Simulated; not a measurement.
# C8Ca4, r2SCAN: a self-consistent calculation at fixed positions

Program: an electronic-structure code (development build), plane waves with its own PAW datasets. The cell is strained, with displaced atoms. It was generated, and needn't be a real material.

## Input

Lengths are in Å, energies in eV and positions fractional. Keys for the starting density, mixing and convergence are left out.

```yaml
crystal:
  lattice:
    - [4.37530523, 6.08809979, 0.10345115]
    - [4.20497257, -5.98193977, 0.07000428]
    - [0.09712797, 0.22910749, -3.81818383]
  atoms:
    - { symbol: C, position: [0.30485807, 0.07244365, 0.82081513] }
    - { symbol: C, position: [0.68060707, 0.94621824, 0.19885837] }
    - { symbol: Ca, position: [0.50470238, 0.22929569, 0.29074999] }
    - { symbol: Ca, position: [0.47062481, 0.76520819, 0.73337364] }
    - { symbol: Ca, position: [0.98001872, 0.76196565, 0.22181444] }
    - { symbol: Ca, position: [0.02373797, 0.23449897, 0.78199431] }
    - { symbol: C, position: [0.19463234, 0.93858876, 0.69200622] }
    - { symbol: C, position: [0.81692872, 0.05773754, 0.31153078] }
    - { symbol: C, position: [0.75267169, 0.43030535, 0.66615766] }
    - { symbol: C, position: [0.22700926, 0.56217069, 0.31878139] }
    - { symbol: C, position: [0.75576281, 0.5760363, 0.79086236] }
    - { symbol: C, position: [0.24003401, 0.42382212, 0.17778118] }
kpoints:
  mp_grid: { grid: [3, 3, 5], shift: [0.5, 0.0, 0.5] }
magnetization:
  spin_polarized: false
scf:
  occupations: { method: fermi_dirac, width: 0.0514 }
  lower_state_search: "off"
hamiltonian:
  pseudopotentials: { kind: paw }
  xc: r2scan
basis:
  ecutwfc: 500
```

## Result

- Free energy: -9298.2389 eV per cell, -774.8532 eV per atom (its zero depends on the PAW datasets)
- Energy extrapolated to zero smearing: -9298.2389 eV per cell
- Valence electrons: 72
- k-points at the start of the run: 23
- Spin: not polarised

Electrons near each atom are the smooth valence density's integral over a sphere (radii in Å: C 1.06, Ca 1.40). The spheres may overlap, only waves up to 11 Å⁻¹ are summed, and the values aren't ionic charges.

| Atom | Electrons |
|---|---|
| C 1 | 4.54 |
| C 2 | 4.49 |
| Ca 3 | 8.44 |
| Ca 4 | 8.38 |
| Ca 5 | 8.41 |
| Ca 6 | 8.46 |
| C 7 | 4.51 |
| C 8 | 4.49 |
| C 9 | 4.53 |
| C 10 | 4.49 |
| C 11 | 4.54 |
| C 12 | 4.52 |

Long-wave Fourier components of the smooth valence density, as its integral over the cell times exp(-iG·r), in electrons:

| h k l | d, Å | Re | Im |
|---|---|---|---|
| 1 0 0 | 7.077 | 0.95 | -1.68 |
| 0 1 0 | 6.904 | 3.73 | -0.45 |
| 1 -1 0 | 6.024 | -0.24 | -0.43 |
| 1 1 0 | 4.290 | -2.10 | 0.11 |
| 0 0 1 | 3.820 | -0.53 | 0.12 |
| 2 -1 0 | 3.674 | 8.34 | 0.74 |
| 1 -2 0 | 3.601 | 0.07 | 1.48 |
| 2 0 0 | 3.538 | 5.20 | 0.68 |
| 0 2 0 | 3.452 | -10.1 | -0.88 |
| 1 0 1 | 3.415 | 5.02 | -1.47 |
| 0 1 -1 | 3.385 | 0.83 | 0.74 |
| 1 -1 1 | 3.313 | -1.34 | 1.58 |
| 1 0 -1 | 3.310 | 0.28 | -0.69 |
| 0 1 1 | 3.302 | 0.28 | 0.11 |

This state isn't known to be the ground state.
